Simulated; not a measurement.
# Mn2Cl2Cs2, r2SCANh: a self-consistent calculation at fixed positions

Program: an electronic-structure code (development build), plane waves with its own PAW datasets. The cell is a known structure type with other elements put in, then strained and with its atoms displaced. It was generated, and needn't be a real material.

## Input

Lengths are in Å, energies in eV and positions fractional. Keys for the starting density, mixing and convergence are left out.

```yaml
crystal:
  lattice:
    - [4.449646, 0.077147, 0.012589]
    - [0.077147, 4.637127, 0.002016]
    - [0.023476, 0.00376, 8.437664]
  atoms:
    - { symbol: Mn, position: [0.002164, 0.995511, 0.00264], spin: 4.5 }
    - { symbol: Mn, position: [0.50118, 0.504782, 0.002645], spin: 4.5 }
    - { symbol: Cl, position: [0.989925, 0.500616, 0.172623] }
    - { symbol: Cl, position: [0.49625, 0.993414, 0.829158] }
    - { symbol: Cs, position: [0.005204, 0.499494, 0.639829] }
    - { symbol: Cs, position: [0.493429, 0.991641, 0.357883] }
kpoints:
  mp_grid: { grid: [2, 2, 1], shift: [0, 0, 0] }
magnetization:
  spin_polarized: true
scf:
  occupations: { method: fermi_dirac }
hamiltonian:
  pseudopotentials: { kind: paw }
  xc: r2scanh
basis:
  ecutwfc: 500
```

## Result

The hybrid ran on the mesh above. Its free energy and density were then corrected to a 4×4×2 mesh, by adding the change that an r2SCAN run showed between the two meshes.

- Free energy: -21347.1614 eV per cell, -3557.8602 eV per atom (its zero depends on the PAW datasets)
- Valence electrons: 62
- k-points at the start of the run: 4
- Spin: collinear
- Total spin moment of the cell: about 8.1 μB

Electrons near each atom are the smooth valence density's integral over a sphere (radii in Å: Mn 1.40, Cl 1.28, Cs 1.40). The spheres may overlap, only waves up to 11 Å⁻¹ are summed, and the values aren't ionic charges. The spin moments are the program's own, from other spheres that don't overlap.

| Atom | Electrons | Spin moment, μB |
|---|---|---|
| Mn 1 | 13.84 | 4.32 |
| Mn 2 | 13.84 | 4.30 |
| Cl 3 | 6.26 | 0.04 |
| Cl 4 | 6.25 | 0.04 |
| Cs 5 | 6.71 | -0.02 |
| Cs 6 | 6.71 | -0.02 |

Long-wave Fourier components of the smooth valence density, as its integral over the cell times exp(-iG·r), in electrons:

| h k l | d, Å | Re | Im |
|---|---|---|---|
| 0 0 1 | 8.438 | 24.9 | -0.57 |
| 0 1 0 | 4.635 | 0.00 | 1.25 |
| 1 0 0 | 4.448 | -0.02 | -0.26 |
| 0 0 2 | 4.219 | 16.8 | -0.77 |
| 0 1 1 | 4.064 | 0.16 | 1.78 |
| 0 1 -1 | 4.061 | 0.04 | -0.47 |
| 1 0 1 | 3.944 | 0.22 | -0.96 |
| 1 0 -1 | 3.925 | -0.43 | 1.43 |
| 1 1 0 | 3.265 | 6.82 | -0.97 |
| 1 -1 0 | 3.156 | 6.88 | -0.25 |
| 0 1 2 | 3.121 | -0.28 | 12.7 |
| 0 1 -2 | 3.119 | 0.24 | -11.6 |
| 1 0 2 | 3.069 | 0.29 | -12.0 |
| 1 0 -2 | 3.052 | -0.24 | 11.6 |

This state isn't known to be the ground state.
